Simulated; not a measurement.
# In8, a composed functional: a self-consistent calculation at fixed positions

Program: an electronic-structure code (development build), plane waves with its own PAW datasets. The cell is strained, with displaced atoms. It was generated, and needn't be a real material.

## Input

Lengths are in Å, energies in eV and positions fractional. Keys for the starting density, mixing and convergence are left out.

```yaml
crystal:
  lattice:
    - [0.004534, 3.181017, 4.959579]
    - [6.3609, 0.033052, -0.01576]
    - [3.208968, 3.367389, -5.079064]
  atoms:
    - { symbol: In, position: [0.995746, 0.980199, 0.974484] }
    - { symbol: In, position: [0.980533, 0.980512, 0.53176] }
    - { symbol: In, position: [0.036786, 0.51677, 0.044347] }
    - { symbol: In, position: [0.039446, 0.481483, 0.507294] }
    - { symbol: In, position: [0.487001, 0.271133, 0.483698] }
    - { symbol: In, position: [0.493516, 0.29172, 0.957698] }
    - { symbol: In, position: [0.489057, 0.77119, 0.508968] }
    - { symbol: In, position: [0.498242, 0.77862, 0.98614] }
kpoints:
  mp_grid: { grid: [2, 2, 2], shift: [0, 0, 0] }
magnetization:
  spin_polarized: false
scf:
  occupations: { method: fermi_dirac }
hamiltonian:
  pseudopotentials: { kind: paw }
  xc: { exchange: pbe, correlation: pbe, exx: { coeff: 0.123 } }
basis:
  ecutwfc: 420
```

## Result

The hybrid ran on the mesh above. Its free energy and density were then corrected to a 4×4×3 mesh, by adding the change that a PBE run showed between the two meshes.

- Free energy: -44794.3107 eV per cell, -5599.2888 eV per atom (its zero depends on the PAW datasets)
- Valence electrons: 104
- k-points at the start of the run: 8
- Spin: not polarised

Electrons near each atom are the smooth valence density's integral over a sphere (radii in Å: In 1.40). The spheres may overlap, only waves up to 11 Å⁻¹ are summed, and the values aren't ionic charges.

| Atom | Electrons |
|---|---|
| In 1 | 11.44 |
| In 2 | 11.40 |
| In 3 | 11.47 |
| In 4 | 11.42 |
| In 5 | 11.43 |
| In 6 | 11.39 |
| In 7 | 11.38 |
| In 8 | 11.40 |

Long-wave Fourier components of the smooth valence density, as its integral over the cell times exp(-iG·r), in electrons:

| h k l | d, Å | Re | Im |
|---|---|---|---|
| 0 0 1 | 5.558 | -0.66 | 4.65 |
| 0 1 1 | 5.548 | -0.31 | 8.79 |
| 0 1 0 | 5.494 | -0.90 | 2.71 |
| 1 0 0 | 5.388 | -0.61 | -5.63 |
| 1 0 -1 | 5.013 | 0.84 | 2.10 |
| 1 1 0 | 4.315 | 0.58 | 8.19 |
| 1 -1 -1 | 4.312 | 0.24 | -8.67 |
| 1 1 1 | 3.533 | 1.43 | 5.63 |
| 1 -1 0 | 3.504 | 1.61 | 3.53 |
| 1 -1 -2 | 3.318 | -4.75 | -1.58 |
| 1 1 -1 | 3.296 | 1.33 | -4.40 |
| 1 0 1 | 3.264 | -0.52 | -1.13 |
| 0 1 2 | 3.217 | 5.29 | 6.05 |
| 0 1 -1 | 3.186 | -0.25 | -2.26 |

This state isn't known to be the ground state.
